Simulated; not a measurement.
# Au2Y2Ge2, HSE06: a self-consistent calculation at fixed positions

Program: an electronic-structure code (development build), plane waves with its own PAW datasets. The cell is a known structure type with other elements put in, at an estimated volume. It was generated, and needn't be a real material.

## Input

Lengths are in Å, energies in eV and positions fractional. Keys for the starting density, mixing and convergence are left out.

```yaml
crystal:
  lattice:
    - [4.381888, 0.0, 0.0]
    - [0.0, 4.381888, 0.0]
    - [0.0, 0.0, 7.531047]
  atoms:
    - { symbol: Au, position: [0.0, 0.0, 0.0] }
    - { symbol: Au, position: [0.5, 0.5, 0.0] }
    - { symbol: "Y", position: [0.5, 0.0, 0.6616] }
    - { symbol: "Y", position: [0.0, 0.5, 0.3384] }
    - { symbol: Ge, position: [0.5, 0.0, 0.2197] }
    - { symbol: Ge, position: [0.0, 0.5, 0.7803] }
kpoints:
  mp_grid: { grid: [3, 3, 1], shift: [0, 0, 0] }
magnetization:
  spin_polarized: false
scf:
  occupations: { method: cold, width: 0.011 }
hamiltonian:
  pseudopotentials: { kind: paw }
  xc: hse06
basis:
  ecutwfc: 420
```

## Result

The hybrid ran on the mesh above. Its free energy and density were then corrected to a 4×4×3 mesh, by adding the change that a PBE run showed between the two meshes.

- Free energy: -42602.0567 eV per cell, -7100.3428 eV per atom (its zero depends on the PAW datasets)
- Valence electrons: 88
- k-points at the start of the run: 3
- Spin: not polarised

Electrons near each atom are the smooth valence density's integral over a sphere (radii in Å: Au 1.40, Y 1.40, Ge 1.40). The spheres may overlap, only waves up to 11 Å⁻¹ are summed, and the values aren't ionic charges.

| Atom | Electrons |
|---|---|
| Au 1 | 17.84 |
| Au 2 | 17.84 |
| Y 3 | 8.66 |
| Y 4 | 8.66 |
| Ge 5 | 12.86 |
| Ge 6 | 12.86 |

Long-wave Fourier components of the smooth valence density, as the integral over the cell of the density times exp(-iG·r), in electrons:

| h k l | d, Å | Re | Im |
|---|---|---|---|
| 0 0 1 | 7.531 | 30.0 | 0.00 |
| 0 1 1 | 3.787 | 0.00 | -10.3 |
| 0 1 -1 | 3.787 | 0.00 | 10.3 |
| 1 0 1 | 3.787 | 0.00 | 10.3 |
| 1 0 -1 | 3.787 | 0.00 | -10.3 |
| 0 0 2 | 3.765 | 1.67 | 0.00 |
| 1 1 0 | 3.099 | -6.08 | 0.00 |
| 1 -1 0 | 3.099 | -6.08 | 0.00 |
| 1 1 1 | 2.865 | 24.1 | 0.00 |
| 1 1 -1 | 2.865 | 24.1 | 0.00 |
| 1 -1 1 | 2.865 | 24.1 | 0.00 |
| 1 -1 -1 | 2.865 | 24.1 | 0.00 |
| 0 1 2 | 2.856 | 0.00 | -15.5 |
| 0 1 -2 | 2.856 | 0.00 | 15.5 |

This state isn't known to be the ground state.
